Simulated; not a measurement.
# Nd2Cr2As2O2Be, PBE: a self-consistent calculation at fixed positions

Program: an electronic-structure code (development build), plane waves with its own PAW datasets. The cell is a crystal's, with a point defect. It was generated, and needn't be a real material.

## Input

Lengths are in Å, energies in eV and positions fractional. Keys for the starting density, mixing and convergence are left out.

```yaml
crystal:
  lattice:
    - [4.073328, -0.083491, -0.036851]
    - [-0.083491, 4.098098, 0.014635]
    - [-0.082391, 0.03272, 8.982136]
  atoms:
    - { symbol: Nd, position: [0.288692, 0.262105, 0.131453] }
    - { symbol: Nd, position: [0.760602, 0.72095, 0.860503] }
    - { symbol: Cr, position: [0.733751, 0.223349, 0.504497] }
    - { symbol: Cr, position: [0.237537, 0.76241, 0.497625] }
    - { symbol: As, position: [0.258109, 0.248904, 0.670603] }
    - { symbol: As, position: [0.754532, 0.744039, 0.330092] }
    - { symbol: O, position: [0.739942, 0.233171, 0.994261] }
    - { symbol: O, position: [0.224805, 0.701167, 0.013488] }
    - { symbol: Be, position: [0.204079, 0.316404, 0.869902] }
kpoints:
  mp_grid: { grid: [5, 5, 2], shift: [0.0, 0.5, 0.5] }
magnetization:
  spin_polarized: false
scf:
  occupations: { method: fermi_dirac }
  lower_state_search: "off"
hamiltonian:
  pseudopotentials: { kind: paw }
  xc: pbe
basis:
  ecutwfc: 420
```

## Result

- Free energy: -32357.6597 eV per cell, -3595.2955 eV per atom (its zero depends on the PAW datasets)
- Energy extrapolated to zero smearing: -32357.0819 eV per cell
- Valence electrons: 100
- k-points at the start of the run: 25
- Spin: not polarised

Electrons near each atom are the smooth valence density's integral over a sphere (radii in Å: Nd 1.40, Cr 1.40, As 1.40, O 0.95, Be 1.31). The spheres may overlap, only waves up to 11 Å⁻¹ are summed, and the values aren't ionic charges.

| Atom | Electrons |
|---|---|
| Nd 1 | 11.77 |
| Nd 2 | 11.67 |
| Cr 3 | 13.28 |
| Cr 4 | 13.28 |
| As 5 | 14.54 |
| As 6 | 14.19 |
| O 7 | 5.67 |
| O 8 | 5.70 |
| Be 9 | 2.77 |

Long-wave Fourier components of the smooth valence density, as its integral over the cell times exp(-iG·r), in electrons:

| h k l | d, Å | Re | Im |
|---|---|---|---|
| 0 0 1 | 8.981 | -10.8 | 1.61 |
| 0 0 2 | 4.490 | 17.6 | 0.29 |
| 0 1 0 | 4.096 | -1.40 | -1.18 |
| 1 0 0 | 4.070 | -1.32 | -0.71 |
| 0 1 1 | 3.736 | 4.27 | -1.73 |
| 1 0 -1 | 3.733 | -7.32 | -1.94 |
| 0 1 -1 | 3.717 | -14.4 | -1.02 |
| 1 0 1 | 3.683 | 7.36 | 0.44 |
| 1 0 -2 | 3.043 | 30.1 | -3.33 |
| 0 1 2 | 3.036 | -27.4 | -1.75 |
| 0 1 -2 | 3.016 | 31.1 | 0.42 |
| 0 0 3 | 2.994 | -1.12 | -1.01 |
| 1 0 2 | 2.989 | -28.9 | 2.30 |
| 1 -1 0 | 2.948 | 5.74 | -3.57 |

This state isn't known to be the ground state.
